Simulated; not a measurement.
# Cd2Li2, PBE: a self-consistent calculation at fixed positions

Program: an electronic-structure code (development build), plane waves with its own PAW datasets. The cell is a known structure type with other elements put in, then strained and with its atoms displaced. It was generated, and needn't be a real material.

## Input

Lengths are in Å, energies in eV and positions fractional. Keys for the starting density, mixing and convergence are left out.

```yaml
crystal:
  lattice:
    - [-0.024433, 3.429168, 3.455628]
    - [3.498483, -0.001338, 3.432533]
    - [3.464638, 3.372228, 0.032507]
  atoms:
    - { symbol: Cd, position: [0.50389, 0.493927, 0.509508] }
    - { symbol: Cd, position: [0.779687, 0.729127, 0.733739] }
    - { symbol: Li, position: [0.076442, 0.977149, 0.017409] }
    - { symbol: Li, position: [0.184974, 0.263331, 0.236999] }
kpoints:
  mp_grid: { grid: [5, 5, 5], shift: [0.0, 0.5, 0.0] }
magnetization:
  spin_polarized: false
scf:
  occupations: { method: fermi_dirac }
  lower_state_search: "off"
hamiltonian:
  pseudopotentials: { kind: paw }
  xc: pbe
basis:
  ecutwfc: 420
```

## Result

- Free energy: -16919.0620 eV per cell, -4229.7655 eV per atom (its zero depends on the PAW datasets)
- Energy extrapolated to zero smearing: -16919.0380 eV per cell
- Valence electrons: 46
- k-points at the start of the run: 63
- Spin: not polarised

Electrons near each atom are the smooth valence density's integral over a sphere (radii in Å: Cd 1.40, Li 1.40). The spheres may overlap, only waves up to 11 Å⁻¹ are summed, and the values aren't ionic charges.

| Atom | Electrons |
|---|---|
| Cd 1 | 18.74 |
| Cd 2 | 18.74 |
| Li 3 | 2.58 |
| Li 4 | 2.59 |

Long-wave Fourier components of the smooth valence density, as its integral over the cell times exp(-iG·r), in electrons:

| h k l | d, Å | Re | Im |
|---|---|---|---|
| 1 0 0 | 4.013 | -10.1 | 12.9 |
| 0 1 0 | 3.976 | -15.8 | 13.2 |
| 1 1 1 | 3.975 | -13.9 | -13.9 |
| 0 0 1 | 3.925 | -14.9 | 14.1 |
| 0 1 1 | 3.493 | 0.40 | -3.66 |
| 1 1 0 | 3.428 | 0.01 | -0.27 |
| 1 0 1 | 3.401 | -0.10 | -2.04 |
| 1 -1 0 | 2.458 | 25.0 | -4.47 |
| 1 2 1 | 2.450 | 25.8 | 1.96 |
| 1 0 -1 | 2.443 | 25.3 | -2.91 |
| 2 1 1 | 2.434 | 24.6 | -2.50 |
| 1 1 2 | 2.416 | 25.2 | 0.39 |
| 0 1 -1 | 2.395 | 25.5 | 1.55 |
| 1 -1 -1 | 2.109 | -13.1 | -8.29 |

This state isn't known to be the ground state.
